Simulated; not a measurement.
# KAg2PS4, r2SCAN: a self-consistent calculation at fixed positions

Program: an electronic-structure code (development build), plane waves with its own PAW datasets. The cell is disordered. It was generated, and needn't be a real material.

## Input

Lengths are in Å, energies in eV and positions fractional. Keys for the starting density, mixing and convergence are left out.

```yaml
crystal:
  lattice:
    - [6.80771, -0.889694, 0.254461]
    - [-0.746091, 5.98559, -0.467953]
    - [1.185248, -0.285274, 4.883282]
  atoms:
    - { symbol: K, position: [0.567649, 0.444473, 0.24] }
    - { symbol: Ag, position: [0.05353, 0.920759, 0.33168] }
    - { symbol: Ag, position: [0.29924, 0.103171, 0.775576] }
    - { symbol: P, position: [0.653237, 0.988822, 0.390615] }
    - { symbol: S, position: [0.070908, 0.478175, 0.056133] }
    - { symbol: S, position: [0.43229, 0.713915, 0.843402] }
    - { symbol: S, position: [0.920377, 0.568094, 0.684473] }
    - { symbol: S, position: [0.86296, 0.099966, 0.869302] }
kpoints:
  mp_grid: { grid: [3, 3, 4], shift: [0.5, 0.0, 0.5] }
magnetization:
  spin_polarized: false
scf:
  occupations: { method: gaussian, width: 0.1673 }
  lower_state_search: "off"
hamiltonian:
  pseudopotentials: { kind: paw }
  xc: r2scan
basis:
  ecutwfc: 500
```

## Result

- Free energy: -21129.1042 eV per cell, -2641.1380 eV per atom (its zero depends on the PAW datasets)
- Energy extrapolated to zero smearing: -21129.0671 eV per cell
- Valence electrons: 76
- k-points at the start of the run: 18
- Spin: not polarised

Electrons near each atom are the smooth valence density's integral over a sphere (radii in Å: K 1.40, Ag 1.40, P 1.39, S 1.32). The spheres may overlap, only waves up to 11 Å⁻¹ are summed, and the values aren't ionic charges.

| Atom | Electrons |
|---|---|
| K 1 | 7.86 |
| Ag 2 | 17.84 |
| Ag 3 | 17.84 |
| P 4 | 3.95 |
| S 5 | 4.98 |
| S 6 | 5.01 |
| S 7 | 4.99 |
| S 8 | 5.00 |

Long-wave Fourier components of the smooth valence density, as the integral over the cell of the density times exp(-iG·r), in electrons:

| h k l | d, Å | Re | Im |
|---|---|---|---|
| 1 0 0 | 6.440 | 9.32 | -13.6 |
| 0 1 0 | 5.825 | 18.6 | -1.04 |
| 1 -1 0 | 4.889 | 12.5 | -21.4 |
| 0 0 1 | 4.814 | 0.14 | 2.28 |
| 1 0 1 | 4.415 | 5.89 | -12.2 |
| 1 -1 1 | 4.012 | -5.68 | -0.02 |
| 1 1 0 | 3.913 | 5.72 | -5.83 |
| 0 1 -1 | 3.901 | -17.2 | -9.61 |
| 0 1 1 | 3.546 | 2.96 | -1.43 |
| 1 0 -1 | 3.467 | -15.2 | 6.87 |
| 2 0 0 | 3.220 | 7.30 | -1.23 |
| 1 1 1 | 3.171 | 6.28 | -27.9 |
| 2 -1 0 | 3.124 | -12.5 | -9.78 |
| 2 -1 1 | 3.060 | -8.00 | -4.20 |

This state isn't known to be the ground state.
